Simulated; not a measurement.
# F6NiSn, PBEsol +U with spin-orbit coupling: a self-consistent calculation at fixed positions

Program: an electronic-structure code (development build), plane waves with its own PAW datasets. The cell is a known structure type with other elements put in, then strained and with its atoms displaced. It was generated, and needn't be a real material.

## Input

Lengths are in Å, energies in eV and positions fractional. Keys for the starting density, mixing and convergence are left out.

```yaml
crystal:
  lattice:
    - [5.204198, 0.023317, 0.01302]
    - [-2.581906, 4.464047, 0.017312]
    - [-0.001857, -2.959285, 4.669739]
  atoms:
    - { symbol: F, position: [0.391866, 0.269406, 0.247147] }
    - { symbol: F, position: [0.004002, 0.42872, 0.233277] }
    - { symbol: F, position: [0.832556, 0.849557, 0.235735] }
    - { symbol: F, position: [0.540949, 0.770988, 0.750024] }
    - { symbol: F, position: [0.994332, 0.571212, 0.798095] }
    - { symbol: F, position: [0.179723, 0.20959, 0.758081] }
    - { symbol: Ni, position: [0.454534, 0.968373, 0.48898], spin: 2, spin_axis: [-0.00034, -0.53528, 0.84467] }
    - { symbol: Sn, position: [0.026272, 0.025518, 0.987858] }
kpoints:
  mp_grid: { grid: [4, 5, 4], shift: [0.0, 0.5, 0.5] }
magnetization:
  noncollinear: true
  spin_orbit: true
scf:
  occupations: { method: gaussian, width: 0.0391 }
hamiltonian:
  pseudopotentials: { kind: paw_fr }
  xc: pbesol
  hubbard:
    projectors: all-electron-ortho-atomic
    sites: [{ species: Ni, l: d, u: 7.15, j: 0.64 }]
basis:
  ecutwfc: 420
```

## Result

- Free energy: -16555.8785 eV per cell, -2069.4848 eV per atom (its zero depends on the PAW datasets)
- Energy extrapolated to zero smearing: -16555.8785 eV per cell
- Valence electrons: 74
- k-points at the start of the run: 80
- Spin: spinor wavefunctions
- Total spin moment of the cell: about (-1.9, 0.2, 0.4) μB

Electrons near each atom are the smooth valence density's integral over a sphere (radii in Å: F 0.96, Ni 1.38, Sn 1.40). The spheres may overlap, only waves up to 11 Å⁻¹ are summed, and the values aren't ionic charges. The spin moments are the program's own, under a smooth weight round each atom that overlaps its neighbours', so an atom can show some of a neighbour's spin and they needn't add up to the total.

| Atom | Electrons | Spin moment (x, y, z), μB |
|---|---|---|
| F 1 | 6.79 | -0.01, 0.00, 0.00 |
| F 2 | 6.70 | -0.04, 0.00, 0.01 |
| F 3 | 6.69 | -0.01, 0.00, 0.00 |
| F 4 | 6.62 | -0.04, 0.01, 0.01 |
| F 5 | 6.67 | -0.01, 0.00, 0.00 |
| F 6 | 6.72 | -0.02, 0.00, 0.01 |
| Ni 7 | 16.31 | -1.72, 0.21, 0.37 |
| Sn 8 | 13.31 | 0.00, 0.00, 0.00 |

Eigenvalues of the Hubbard occupation matrices (spin and orbital together):

- Ni 7 3d: 0.04 0.06 1.00 1.00 1.00 1.00 1.00 1.00 1.00 1.00

Long-wave Fourier components of the smooth valence density, as the integral over the cell of the density times exp(-iG·r), in electrons:

| h k l | d, Å | Re | Im |
|---|---|---|---|
| 0 0 1 | 4.685 | -1.23 | -0.53 |
| 1 0 0 | 4.312 | 2.97 | -8.33 |
| 1 -1 0 | 4.271 | 1.68 | 2.32 |
| 0 1 -1 | 4.252 | -0.34 | -3.46 |
| 0 1 0 | 3.793 | 17.6 | 0.45 |
| 1 0 -1 | 3.783 | 20.9 | 2.91 |
| 1 -1 1 | 3.777 | 17.1 | -1.11 |
| 1 0 1 | 2.786 | 26.2 | 2.38 |
| 1 -1 -1 | 2.767 | 23.7 | 2.09 |
| 0 1 -2 | 2.750 | 24.5 | 1.78 |
| 2 -1 0 | 2.602 | 7.92 | -0.46 |
| 1 1 -1 | 2.598 | 2.91 | 3.80 |
| 1 -2 1 | 2.578 | 8.27 | 0.68 |
| 0 1 1 | 2.392 | -11.3 | -3.44 |

This state isn't known to be the ground state.
